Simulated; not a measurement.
# F12K2Ta2, a composed functional: a self-consistent calculation at fixed positions

Program: an electronic-structure code (development build), plane waves with its own PAW datasets. The cell is a known structure type with other elements put in, at an estimated volume. It was generated, and needn't be a real material.

## Input

Lengths are in Å, energies in eV and positions fractional. Keys for the starting density, mixing and convergence are left out.

```yaml
crystal:
  lattice:
    - [5.16081, 0.0, 0.0]
    - [0.0, 5.16081, 0.0]
    - [0.0, 0.0, 10.012769]
  atoms:
    - { symbol: F, position: [0.28, 0.13, 0.11] }
    - { symbol: F, position: [0.13, 0.72, 0.89] }
    - { symbol: F, position: [0.72, 0.87, 0.11] }
    - { symbol: F, position: [0.87, 0.28, 0.89] }
    - { symbol: F, position: [0.72, 0.13, 0.61] }
    - { symbol: F, position: [0.87, 0.72, 0.39] }
    - { symbol: F, position: [0.28, 0.87, 0.61] }
    - { symbol: F, position: [0.13, 0.28, 0.39] }
    - { symbol: F, position: [0.29, 0.71, 0.25] }
    - { symbol: F, position: [0.71, 0.71, 0.75] }
    - { symbol: F, position: [0.71, 0.29, 0.25] }
    - { symbol: F, position: [0.29, 0.29, 0.75] }
    - { symbol: K, position: [0.5, 0.5, 0.0] }
    - { symbol: K, position: [0.5, 0.5, 0.5] }
    - { symbol: Ta, position: [0.0, 0.0, 0.25] }
    - { symbol: Ta, position: [0.0, 0.0, 0.75] }
kpoints:
  mp_grid: { grid: [4, 4, 2], shift: [0.0, 0.0, 0.5] }
magnetization:
  spin_polarized: false
scf:
  occupations: { method: fermi_dirac }
  lower_state_search: "off"
hamiltonian:
  pseudopotentials: { kind: paw }
  xc: { exchange: { rpw86: 0.67, rpbe: 0.33 }, correlation: lda }
basis:
  ecutwfc: 420
```

## Result

- Free energy: -33174.7067 eV per cell, -2073.4192 eV per atom (its zero depends on the PAW datasets)
- Energy extrapolated to zero smearing: -33174.7067 eV per cell
- Valence electrons: 128
- k-points at the start of the run: 6
- Spin: not polarised

Electrons near each atom are the smooth valence density's integral over a sphere (radii in Å: F 0.96, K 1.40, Ta 1.40). The spheres may overlap, only waves up to 11 Å⁻¹ are summed, and the values aren't ionic charges.

| Atom | Electrons |
|---|---|
| F 1 | 6.66 |
| F 2 | 6.66 |
| F 3 | 6.66 |
| F 4 | 6.66 |
| F 5 | 6.66 |
| F 6 | 6.66 |
| F 7 | 6.66 |
| F 8 | 6.66 |
| F 9 | 6.66 |
| F 10 | 6.66 |
| F 11 | 6.66 |
| F 12 | 6.66 |
| K 13 | 7.88 |
| K 14 | 7.88 |
| Ta 15 | 10.66 |
| Ta 16 | 10.66 |

Long-wave Fourier components of the smooth valence density, as its integral over the cell times exp(-iG·r), in electrons:

| h k l | d, Å | Re | Im |
|---|---|---|---|
| 0 1 0 | 5.161 | 11.1 | 0.00 |
| 1 0 0 | 5.161 | 11.1 | 0.00 |
| 0 0 2 | 5.006 | -20.9 | 0.00 |
| 1 1 0 | 3.649 | 22.1 | 0.00 |
| 1 -1 0 | 3.649 | 22.1 | 0.00 |
| 0 1 2 | 3.593 | -18.3 | -20.5 |
| 0 1 -2 | 3.593 | -18.3 | 20.5 |
| 1 0 2 | 3.593 | -18.3 | 20.5 |
| 1 0 -2 | 3.593 | -18.3 | -20.5 |
| 1 1 1 | 3.429 | 0.00 | -0.64 |
| 1 1 -1 | 3.429 | 0.00 | 0.64 |
| 1 -1 1 | 3.429 | 0.00 | 0.64 |
| 1 -1 -1 | 3.429 | 0.00 | -0.64 |
| 1 1 2 | 2.949 | -4.60 | 0.00 |

This state isn't known to be the ground state.
